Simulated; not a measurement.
# Ce2Ba2O8, PBE: a self-consistent calculation at fixed positions

Program: an electronic-structure code (development build), plane waves with its own PAW datasets. The cell is a known structure type with other elements put in, then strained and with its atoms displaced. It was generated, and needn't be a real material.

## Input

Lengths are in Å, energies in eV and positions fractional. Keys for the starting density, mixing and convergence are left out.

```yaml
crystal:
  lattice:
    - [6.058011, 0.23945, -0.03344]
    - [0.246375, 6.136522, -0.186062]
    - [-0.687522, -0.199247, 5.718985]
  atoms:
    - { symbol: Ce, position: [0.235304, 0.306619, 0.008171] }
    - { symbol: Ce, position: [0.727978, 0.677151, 0.998947] }
    - { symbol: Ba, position: [0.276558, 0.794691, 0.497848] }
    - { symbol: Ba, position: [0.73108, 0.251726, 0.520508] }
    - { symbol: O, position: [0.482789, 0.445395, 0.268908] }
    - { symbol: O, position: [0.996582, 0.450652, 0.7089] }
    - { symbol: O, position: [0.498265, 0.571267, 0.729625] }
    - { symbol: O, position: [0.004396, 0.584898, 0.263843] }
    - { symbol: O, position: [0.086662, 0.068698, 0.248195] }
    - { symbol: O, position: [0.407106, 0.084037, 0.752998] }
    - { symbol: O, position: [0.87325, 0.922541, 0.745795] }
    - { symbol: O, position: [0.620334, 0.914765, 0.255811] }
kpoints:
  mp_grid: { grid: [3, 3, 3], shift: [0.5, 0.5, 0.0] }
magnetization:
  spin_polarized: false
scf:
  occupations: { method: fermi_dirac }
  lower_state_search: "off"
hamiltonian:
  pseudopotentials: { kind: paw }
  xc: pbe
basis:
  ecutwfc: 420
```

## Result

- Free energy: -29593.1911 eV per cell, -2466.0993 eV per atom (its zero depends on the PAW datasets)
- Energy extrapolated to zero smearing: -29592.9527 eV per cell
- Valence electrons: 92
- k-points at the start of the run: 14
- Spin: not polarised

Electrons near each atom are the smooth valence density's integral over a sphere (radii in Å: Ce 1.40, Ba 1.40, O 0.95). The spheres may overlap, only waves up to 11 Å⁻¹ are summed, and the values aren't ionic charges.

| Atom | Electrons |
|---|---|
| Ce 1 | 9.40 |
| Ce 2 | 9.58 |
| Ba 3 | 7.58 |
| Ba 4 | 7.59 |
| O 5 | 5.62 |
| O 6 | 5.55 |
| O 7 | 5.66 |
| O 8 | 5.54 |
| O 9 | 5.43 |
| O 10 | 5.53 |
| O 11 | 5.38 |
| O 12 | 5.51 |

Long-wave Fourier components of the smooth valence density, as its integral over the cell times exp(-iG·r), in electrons:

| h k l | d, Å | Re | Im |
|---|---|---|---|
| 0 1 0 | 6.114 | -5.96 | 1.40 |
| 1 0 0 | 5.999 | -2.52 | 1.20 |
| 0 0 1 | 5.707 | -0.34 | 0.22 |
| 1 1 0 | 4.444 | -8.09 | -1.35 |
| 1 0 -1 | 4.410 | 2.78 | 1.44 |
| 0 1 -1 | 4.303 | -5.69 | -0.06 |
| 1 -1 0 | 4.136 | 8.54 | 0.86 |
| 0 1 1 | 4.053 | -2.70 | -0.33 |
| 1 0 1 | 3.905 | -1.14 | -1.93 |
| 1 1 -1 | 3.758 | -21.0 | 0.78 |
| 1 -1 -1 | 3.420 | 18.9 | 3.51 |
| 1 1 1 | 3.300 | -15.8 | -1.34 |
| 1 -1 1 | 3.283 | 18.4 | -1.31 |
| 0 2 0 | 3.057 | 9.11 | -0.38 |

This state isn't known to be the ground state.
